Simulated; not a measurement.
# OsHf, a composed functional: a self-consistent calculation at fixed positions

Program: an electronic-structure code (development build), plane waves with its own PAW datasets. The cell is strained, with displaced atoms. It was generated, and needn't be a real material.

## Input

Lengths are in Å, energies in eV and positions fractional. Keys for the starting density, mixing and convergence are left out.

```yaml
crystal:
  lattice:
    - [3.17572, 0.010816, 0.030675]
    - [0.010816, 3.306044, -0.001267]
    - [0.030675, -0.001267, 3.323407]
  atoms:
    - { symbol: Os, position: [0.473568, 0.483682, 0.51127] }
    - { symbol: Hf, position: [0.965386, 0.018967, 0.9923] }
kpoints:
  mp_grid: { grid: [6, 5, 5], shift: [0.0, 0.5, 0.0] }
magnetization:
  spin_polarized: false
scf:
  occupations: { method: gaussian, width: 0.0556 }
  lower_state_search: "off"
hamiltonian:
  pseudopotentials: { kind: paw }
  xc: { exchange: r2scan, correlation: pbe }
basis:
  ecutwfc: 500
```

## Result

- Free energy: -27127.8135 eV per cell, -13563.9067 eV per atom (its zero depends on the PAW datasets)
- Energy extrapolated to zero smearing: -27127.8132 eV per cell
- Valence electrons: 42
- k-points at the start of the run: 76
- Spin: not polarised

Electrons near each atom are the smooth valence density's integral over a sphere (radii in Å: Os 1.40, Hf 1.40). The spheres may overlap, only waves up to 11 Å⁻¹ are summed, and the values aren't ionic charges.

| Atom | Electrons |
|---|---|
| Os 1 | 14.92 |
| Hf 2 | 24.14 |

Long-wave Fourier components of the smooth valence density, as its integral over the cell times exp(-iG·r), in electrons:

| h k l | d, Å | Re | Im |
|---|---|---|---|
| 0 0 1 | 3.323 | 8.46 | 1.63 |
| 0 1 0 | 3.306 | 8.38 | -3.26 |
| 1 0 0 | 3.175 | 8.11 | 2.31 |
| 0 1 -1 | 2.345 | 20.6 | -1.23 |
| 0 1 1 | 2.343 | 20.9 | -0.80 |
| 1 0 1 | 2.318 | 20.1 | 4.33 |
| 1 1 0 | 2.298 | 20.2 | 3.09 |
| 1 -1 0 | 2.283 | 19.5 | 5.00 |
| 1 0 -1 | 2.274 | 19.8 | 3.82 |
| 1 1 1 | 1.902 | 6.85 | 0.78 |
| 1 -1 1 | 1.894 | 6.03 | 4.29 |
| 1 1 -1 | 1.879 | 7.05 | -0.90 |
| 1 -1 -1 | 1.869 | 6.37 | 2.59 |
| 0 0 2 | 1.661 | 12.6 | 0.44 |

This state isn't known to be the ground state.
